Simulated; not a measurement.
# Ti2Nb2O8, PBE: a self-consistent calculation at fixed positions

Program: an electronic-structure code (development build), plane waves with its own PAW datasets. The cell is a known structure type with other elements put in, at an estimated volume. It was generated, and needn't be a real material.

## Input

Lengths are in Å, energies in eV and positions fractional. Keys for the starting density, mixing and convergence are left out.

```yaml
crystal:
  lattice:
    - [0.0, 3.78977783, 0.0]
    - [6.13046369, -1.89488891, 0.0]
    - [1.99044719, 0.0, -6.27469523]
  atoms:
    - { symbol: Ti, position: [0.1947, 0.3894, 0.1998], spin: 1.0 }
    - { symbol: Ti, position: [0.8053, 0.6106, 0.8002], spin: 1.0 }
    - { symbol: Nb, position: [0.1026, 0.2052, 0.7678], spin: 1.0 }
    - { symbol: Nb, position: [0.8974, 0.7948, 0.2322], spin: 1.0 }
    - { symbol: O, position: [0.263, 0.526, 0.857] }
    - { symbol: O, position: [0.737, 0.474, 0.143] }
    - { symbol: O, position: [0.36, 0.72, 0.202] }
    - { symbol: O, position: [0.64, 0.28, 0.798] }
    - { symbol: O, position: [0.059, 0.118, 0.133] }
    - { symbol: O, position: [0.941, 0.882, 0.867] }
    - { symbol: O, position: [0.137, 0.274, 0.488] }
    - { symbol: O, position: [0.863, 0.726, 0.512] }
kpoints:
  mp_grid: { grid: [5, 3, 3], shift: [0.5, 0.0, 0.5] }
magnetization:
  spin_polarized: true
scf:
  occupations: { method: fermi_dirac }
hamiltonian:
  pseudopotentials: { kind: paw }
  xc: pbe
basis:
  ecutwfc: 420
```

## Result

- Free energy: -18656.2042 eV per cell, -1554.6837 eV per atom (its zero depends on the PAW datasets)
- Energy extrapolated to zero smearing: -18656.0776 eV per cell
- Valence electrons: 98
- k-points at the start of the run: 23
- Spin: collinear
- Total spin moment of the cell: about 0.6 μB

Electrons near each atom are the smooth valence density's integral over a sphere (radii in Å: Ti 1.40, Nb 1.40, O 0.95). The spheres may overlap, only waves up to 11 Å⁻¹ are summed, and the values aren't ionic charges. The spin moments are the program's own, from other spheres that don't overlap.

| Atom | Electrons | Spin moment, μB |
|---|---|---|
| Ti 1 | 12.21 | 0.12 |
| Ti 2 | 12.21 | 0.12 |
| Nb 3 | 12.41 | 0.05 |
| Nb 4 | 12.41 | 0.05 |
| O 5 | 5.79 | 0.00 |
| O 6 | 5.79 | 0.00 |
| O 7 | 5.83 | 0.00 |
| O 8 | 5.83 | 0.00 |
| O 9 | 5.84 | 0.00 |
| O 10 | 5.84 | 0.00 |
| O 11 | 5.89 | -0.01 |
| O 12 | 5.89 | -0.01 |

Long-wave Fourier components of the smooth valence density, as the integral over the cell of the density times exp(-iG·r), in electrons:

| h k l | d, Å | Re | Im |
|---|---|---|---|
| 0 0 1 | 6.275 | 15.6 | 0.00 |
| 0 1 0 | 5.843 | -16.3 | 0.00 |
| 0 1 1 | 5.117 | 5.41 | 0.00 |
| 0 1 -1 | 3.748 | -11.5 | 0.00 |
| 1 -1 0 | 3.605 | 26.7 | 0.00 |
| 1 0 0 | 3.605 | 26.7 | 0.00 |
| 1 -1 -1 | 3.260 | -7.34 | 0.00 |
| 1 0 1 | 3.260 | -7.34 | 0.00 |
| 0 1 2 | 3.196 | 3.10 | 0.00 |
| 0 0 2 | 3.137 | -27.1 | 0.00 |
| 0 2 1 | 3.021 | 24.9 | 0.00 |
| 1 -1 1 | 3.007 | 7.77 | 0.00 |
| 1 0 -1 | 3.007 | 7.77 | 0.00 |
| 0 2 0 | 2.922 | -16.0 | 0.00 |

This state isn't known to be the ground state.
